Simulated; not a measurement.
# NiO2, PBE: a self-consistent calculation at fixed positions

Program: an electronic-structure code (development build), plane waves with its own PAW datasets. The cell is a known structure type with other elements put in, then strained and with its atoms displaced. It was generated, and needn't be a real material.

## Input

Lengths are in Å, energies in eV and positions fractional. Keys for the starting density, mixing and convergence are left out.

```yaml
crystal:
  lattice:
    - [0.04337, 2.291154, 2.304432]
    - [2.35761, 0.055305, 2.292497]
    - [2.397366, 2.318975, 0.015549]
  atoms:
    - { symbol: Ni, position: [0.994268, 0.96963, 0.015785] }
    - { symbol: O, position: [0.209039, 0.288333, 0.258884] }
    - { symbol: O, position: [0.702918, 0.817208, 0.705842] }
kpoints:
  mp_grid: { grid: [7, 7, 7], shift: [0.5, 0.0, 0.0] }
magnetization:
  spin_polarized: false
scf:
  occupations: { method: fermi_dirac }
  lower_state_search: "off"
hamiltonian:
  pseudopotentials: { kind: paw }
  xc: pbe
basis:
  ecutwfc: 420
```

## Result

- Free energy: -6969.9407 eV per cell, -2323.3136 eV per atom (its zero depends on the PAW datasets)
- Energy extrapolated to zero smearing: -6969.9053 eV per cell
- Valence electrons: 30
- k-points at the start of the run: 172
- Spin: not polarised

Electrons near each atom are the smooth valence density's integral over a sphere (radii in Å: Ni 1.38, O 0.95). The spheres may overlap, only waves up to 11 Å⁻¹ are summed, and the values aren't ionic charges.

| Atom | Electrons |
|---|---|
| Ni 1 | 18.68 |
| O 2 | 5.62 |
| O 3 | 5.60 |

Long-wave Fourier components of the smooth valence density, as its integral over the cell times exp(-iG·r), in electrons:

| h k l | d, Å | Re | Im |
|---|---|---|---|
| 1 1 1 | 2.708 | 13.4 | 1.66 |
| 0 0 1 | 2.683 | 11.3 | -1.39 |
| 1 0 0 | 2.642 | 12.4 | 0.43 |
| 0 1 0 | 2.623 | 13.0 | 2.12 |
| 0 1 1 | 2.355 | 4.70 | 2.66 |
| 1 1 0 | 2.291 | 4.27 | 2.99 |
| 1 0 1 | 2.276 | 5.11 | -3.33 |
| 1 1 2 | 1.667 | 13.0 | 0.96 |
| 1 2 1 | 1.643 | 12.4 | 1.57 |
| 1 0 -1 | 1.641 | 12.8 | 1.87 |
| 2 1 1 | 1.624 | 12.4 | 2.76 |
| 1 -1 0 | 1.608 | 11.8 | 1.00 |
| 0 1 -1 | 1.605 | 11.7 | 0.76 |
| 1 2 2 | 1.428 | 6.59 | 1.68 |

This state isn't known to be the ground state.
